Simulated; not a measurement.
# NiSnF6, a composed functional: a self-consistent calculation at fixed positions

Program: an electronic-structure code (development build), plane waves with its own PAW datasets. The cell is a slab in vacuum. It was generated, and needn't be a real material.

## Input

Lengths are in Å, energies in eV and positions fractional. Keys for the starting density, mixing and convergence are left out.

```yaml
crystal:
  lattice:
    - [5.55169, 0.0, 0.0]
    - [-0.013348, -5.248541, 0.0]
    - [0.0, 0.0, 20.01952329]
  atoms:
    - { symbol: Ni, position: [0.55397, 0.570145, 0.43659817] }
    - { symbol: Sn, position: [0.038969, 0.050261, 0.42458554] }
    - { symbol: F, position: [0.377874, 0.98733, 0.44954321] }
    - { symbol: F, position: [0.628714, 0.810705, 0.56542191] }
    - { symbol: F, position: [0.507359, 0.29009, 0.51674129] }
    - { symbol: F, position: [0.162662, 0.641383, 0.57541447] }
    - { symbol: F, position: [0.851068, 0.74187, 0.46746082] }
    - { symbol: F, position: [0.016717, 0.249162, 0.51205661] }
kpoints:
  mp_grid: { grid: [3, 4, 1], shift: [0.5, 0.0, 0.0] }
magnetization:
  spin_polarized: false
scf:
  occupations: { method: fermi_dirac }
  lower_state_search: "off"
hamiltonian:
  pseudopotentials: { kind: paw }
  xc: { exchange: r2scan, correlation: pbesol }
efield:
  axis: 3
  dipole_correction: true
  amplitude: 0.185
basis:
  ecutwfc: 500
```

## Result

- Free energy: -16749.8197 eV per cell, -2093.7275 eV per atom (its zero depends on the PAW datasets)
- Energy extrapolated to zero smearing: -16749.4962 eV per cell
- Valence electrons: 74
- k-points at the start of the run: 7
- Spin: not polarised

Electrons near each atom are the smooth valence density's integral over a sphere (radii in Å: Ni 1.38, Sn 1.40, F 0.96). The spheres may overlap, only waves up to 11 Å⁻¹ are summed, and the values aren't ionic charges.

| Atom | Electrons |
|---|---|
| Ni 1 | 16.80 |
| Sn 2 | 12.26 |
| F 3 | 6.71 |
| F 4 | 6.34 |
| F 5 | 6.47 |
| F 6 | 6.32 |
| F 7 | 6.69 |
| F 8 | 6.64 |

Long-wave Fourier components of the smooth valence density, as the integral over the cell of the density times exp(-iG·r), in electrons:

| h k l | d, Å | Re | Im |
|---|---|---|---|
| 0 0 1 | 20.020 | -68.6 | -9.31 |
| 0 0 2 | 10.010 | 53.8 | 16.4 |
| 0 0 3 | 6.673 | -33.3 | -20.1 |
| 1 0 0 | 5.552 | -6.00 | 2.20 |
| 1 0 1 | 5.350 | 7.11 | -1.38 |
| 1 0 -1 | 5.350 | 4.76 | -3.43 |
| 0 1 0 | 5.248 | -0.79 | 8.35 |
| 0 1 1 | 5.077 | 0.00 | -9.40 |
| 0 1 -1 | 5.077 | 2.00 | -4.71 |
| 0 0 4 | 5.005 | 12.0 | 19.9 |
| 1 0 2 | 4.855 | -7.67 | 0.62 |
| 1 0 -2 | 4.855 | -3.38 | 5.20 |
| 0 1 2 | 4.648 | -0.33 | 7.17 |
| 0 1 -2 | 4.648 | -2.58 | -0.34 |

This state isn't known to be the ground state. Spin polarisation was switched off, and a magnetic state may lie much lower.
